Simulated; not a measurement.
# I2S4Sc2Bi2, PBE: a self-consistent calculation at fixed positions

Program: an electronic-structure code (development build), plane waves with its own PAW datasets. The cell is a known structure type with other elements put in, at an estimated volume. It was generated, and needn't be a real material.

## Input

Lengths are in Å, energies in eV and positions fractional. Keys for the starting density, mixing and convergence are left out.

```yaml
crystal:
  lattice:
    - [6.080124, 0.0, 0.0]
    - [3.040062, -7.006695, 0.0]
    - [0.0, 0.0, -5.939311]
  atoms:
    - { symbol: I, position: [0.7445, 0.511, 0.75] }
    - { symbol: I, position: [0.2555, 0.489, 0.25] }
    - { symbol: S, position: [0.247, 0.0, 0.0] }
    - { symbol: S, position: [0.753, 0.0, 0.5] }
    - { symbol: S, position: [0.753, 0.0, 0.0] }
    - { symbol: S, position: [0.247, 0.0, 0.5] }
    - { symbol: Sc, position: [0.405, 0.19, 0.75] }
    - { symbol: Sc, position: [0.595, 0.81, 0.25] }
    - { symbol: Bi, position: [0.0739, 0.8522, 0.75] }
    - { symbol: Bi, position: [0.9261, 0.1478, 0.25] }
kpoints:
  mp_grid: { grid: [3, 3, 3], shift: [0.0, 0.0, 0.0] }
magnetization:
  spin_polarized: false
scf:
  occupations: { method: fermi_dirac }
  lower_state_search: "off"
hamiltonian:
  pseudopotentials: { kind: paw }
  xc: pbe
basis:
  ecutwfc: 420
```

## Result

- Free energy: -47700.7736 eV per cell, -4770.0774 eV per atom (its zero depends on the PAW datasets)
- Energy extrapolated to zero smearing: -47700.7066 eV per cell
- Valence electrons: 110
- k-points at the start of the run: 8
- Spin: not polarised

Electrons near each atom are the smooth valence density's integral over a sphere (radii in Å: I 1.40, S 1.32, Sc 1.40, Bi 1.40). The spheres may overlap, only waves up to 11 Å⁻¹ are summed, and the values aren't ionic charges.

| Atom | Electrons |
|---|---|
| I 1 | 15.06 |
| I 2 | 15.06 |
| S 3 | 5.79 |
| S 4 | 5.79 |
| S 5 | 5.79 |
| S 6 | 5.79 |
| Sc 7 | 9.57 |
| Sc 8 | 9.57 |
| Bi 9 | 13.30 |
| Bi 10 | 13.30 |

Long-wave Fourier components of the smooth valence density, as its integral over the cell times exp(-iG·r), in electrons:

| h k l | d, Å | Re | Im |
|---|---|---|---|
| 0 1 0 | 7.007 | 12.9 | 0.00 |
| 1 0 0 | 5.578 | 6.05 | 0.00 |
| 1 1 0 | 5.578 | 6.05 | 0.00 |
| 0 1 1 | 4.531 | -4.21 | 0.00 |
| 0 1 -1 | 4.531 | 4.21 | 0.00 |
| 1 0 1 | 4.066 | -7.32 | 0.00 |
| 1 0 -1 | 4.066 | 7.32 | 0.00 |
| 1 1 1 | 4.066 | 7.32 | 0.00 |
| 1 1 -1 | 4.066 | -7.32 | 0.00 |
| 1 2 0 | 3.704 | 8.85 | 0.00 |
| 1 -1 0 | 3.704 | 8.85 | 0.00 |
| 0 2 0 | 3.503 | 20.8 | 0.00 |
| 1 2 1 | 3.143 | -50.1 | 0.00 |
| 1 2 -1 | 3.143 | 50.1 | 0.00 |

This state isn't known to be the ground state.
